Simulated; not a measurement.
# Ga16N15, PBE: a self-consistent calculation at fixed positions

Program: an electronic-structure code (development build), plane waves with its own PAW datasets. The cell is a crystal's, with a point defect. It was generated, and needn't be a real material.

## Input

Lengths are in Å, energies in eV and positions fractional. Keys for the starting density, mixing and convergence are left out.

```yaml
crystal:
  lattice:
    - [6.45025994, 0.0, 0.0]
    - [-3.22512997, 5.58608897, 0.0]
    - [0.0, 0.0, 10.4171698]
  atoms:
    - { symbol: Ga, position: [0.166666667, 0.833333333, 0.0] }
    - { symbol: Ga, position: [0.166666667, 0.833333333, 0.5] }
    - { symbol: Ga, position: [0.18375059, 0.341875295, 0.003100732], spin: 0.25 }
    - { symbol: Ga, position: [0.166666667, 0.333333333, 0.5] }
    - { symbol: Ga, position: [0.658124705, 0.81624941, 0.003100732], spin: 0.25 }
    - { symbol: Ga, position: [0.666666667, 0.833333333, 0.5] }
    - { symbol: Ga, position: [0.658124705, 0.341875295, 0.003100732], spin: 0.25 }
    - { symbol: Ga, position: [0.666666667, 0.333333333, 0.5] }
    - { symbol: Ga, position: [0.333333333, 0.666666667, 0.25] }
    - { symbol: Ga, position: [0.333333333, 0.666666667, 0.75] }
    - { symbol: Ga, position: [0.333333333, 0.166666667, 0.25] }
    - { symbol: Ga, position: [0.333333333, 0.166666667, 0.75] }
    - { symbol: Ga, position: [0.833333333, 0.666666667, 0.25] }
    - { symbol: Ga, position: [0.833333333, 0.666666667, 0.75] }
    - { symbol: Ga, position: [0.833333333, 0.166666667, 0.25] }
    - { symbol: Ga, position: [0.833333333, 0.166666667, 0.740328415], spin: 0.25 }
    - { symbol: "N", position: [0.166666667, 0.833333333, 0.1895] }
    - { symbol: "N", position: [0.166666667, 0.833333333, 0.6895] }
    - { symbol: "N", position: [0.166666667, 0.333333333, 0.1895] }
    - { symbol: "N", position: [0.166666667, 0.333333333, 0.6895] }
    - { symbol: "N", position: [0.666666667, 0.833333333, 0.1895] }
    - { symbol: "N", position: [0.666666667, 0.833333333, 0.6895] }
    - { symbol: "N", position: [0.666666667, 0.333333333, 0.1895] }
    - { symbol: "N", position: [0.666666667, 0.333333333, 0.6895] }
    - { symbol: "N", position: [0.333333333, 0.666666667, 0.4395] }
    - { symbol: "N", position: [0.333333333, 0.666666667, 0.9395] }
    - { symbol: "N", position: [0.333333333, 0.166666667, 0.4395] }
    - { symbol: "N", position: [0.333333333, 0.166666667, 0.9395] }
    - { symbol: "N", position: [0.833333333, 0.666666667, 0.4395] }
    - { symbol: "N", position: [0.833333333, 0.666666667, 0.9395] }
    - { symbol: "N", position: [0.833333333, 0.166666667, 0.4395] }
kpoints:
  mp_grid: { grid: [3, 3, 2], shift: [0.0, 0.0, 0.0] }
magnetization:
  spin_polarized: true
scf:
  occupations: { method: gaussian, width: 0.0493 }
hamiltonian:
  pseudopotentials: { kind: paw }
  xc: pbe
basis:
  ecutwfc: 420
total_charge: 2
```

## Result

- Free energy: -66319.5981 eV per cell, -2139.3419 eV per atom (its zero depends on the PAW datasets)
- Energy extrapolated to zero smearing: -66319.5931 eV per cell
- Valence electrons: 281
- k-points at the start of the run: 6
- Spin: collinear

Electrons near each atom are the smooth valence density's integral over a sphere (radii in Å: Ga 1.40, N 1.02). The spheres may overlap, only waves up to 11 Å⁻¹ are summed, and the values aren't ionic charges. The spin moments are the program's own, from other spheres that don't overlap.

| Atom | Electrons | Spin moment, μB |
|---|---|---|
| Ga 1 | 12.77 | 0.00 |
| Ga 2 | 12.79 | 0.00 |
| Ga 3 | 12.58 | 0.00 |
| Ga 4 | 12.78 | 0.00 |
| Ga 5 | 12.58 | 0.00 |
| Ga 6 | 12.78 | 0.00 |
| Ga 7 | 12.58 | 0.00 |
| Ga 8 | 12.78 | 0.00 |
| Ga 9 | 12.80 | 0.00 |
| Ga 10 | 12.79 | 0.00 |
| Ga 11 | 12.80 | 0.00 |
| Ga 12 | 12.79 | 0.00 |
| Ga 13 | 12.80 | 0.00 |
| Ga 14 | 12.79 | 0.00 |
| Ga 15 | 12.78 | 0.00 |
| Ga 16 | 12.58 | 0.00 |
| N 17 | 4.95 | 0.00 |
| N 18 | 4.94 | 0.00 |
| N 19 | 4.95 | 0.01 |
| N 20 | 4.95 | 0.01 |
| N 21 | 4.95 | 0.01 |
| N 22 | 4.95 | 0.01 |
| N 23 | 4.95 | 0.01 |
| N 24 | 4.95 | 0.01 |
| N 25 | 4.94 | 0.01 |
| N 26 | 4.96 | 0.00 |
| N 27 | 4.94 | 0.01 |
| N 28 | 4.96 | 0.00 |
| N 29 | 4.94 | 0.01 |
| N 30 | 4.96 | 0.00 |
| N 31 | 4.94 | 0.00 |

Long-wave Fourier components of the smooth valence density, as its integral over the cell times exp(-iG·r), in electrons:

| h k l | d, Å | Re | Im |
|---|---|---|---|
| 0 0 1 | 10.417 | -5.40 | -2.60 |
| 0 1 0 | 5.586 | -4.37 | 5.22 |
| 1 0 0 | 5.586 | -4.37 | -5.22 |
| 1 -1 0 | 5.586 | 4.37 | -5.22 |
| 0 0 2 | 5.209 | -3.30 | -5.80 |
| 0 1 1 | 4.923 | -6.06 | 4.61 |
| 0 1 -1 | 4.923 | -2.81 | 6.02 |
| 1 0 1 | 4.923 | -2.81 | -6.02 |
| 1 0 -1 | 4.923 | -6.06 | -4.61 |
| 1 -1 1 | 4.923 | 6.06 | -4.61 |
| 1 -1 -1 | 4.923 | 2.81 | -6.02 |
| 0 1 2 | 3.809 | -7.03 | 1.73 |
| 0 1 -2 | 3.809 | 0.45 | 5.28 |
| 1 0 2 | 3.809 | 0.45 | -5.28 |

This state isn't known to be the ground state.
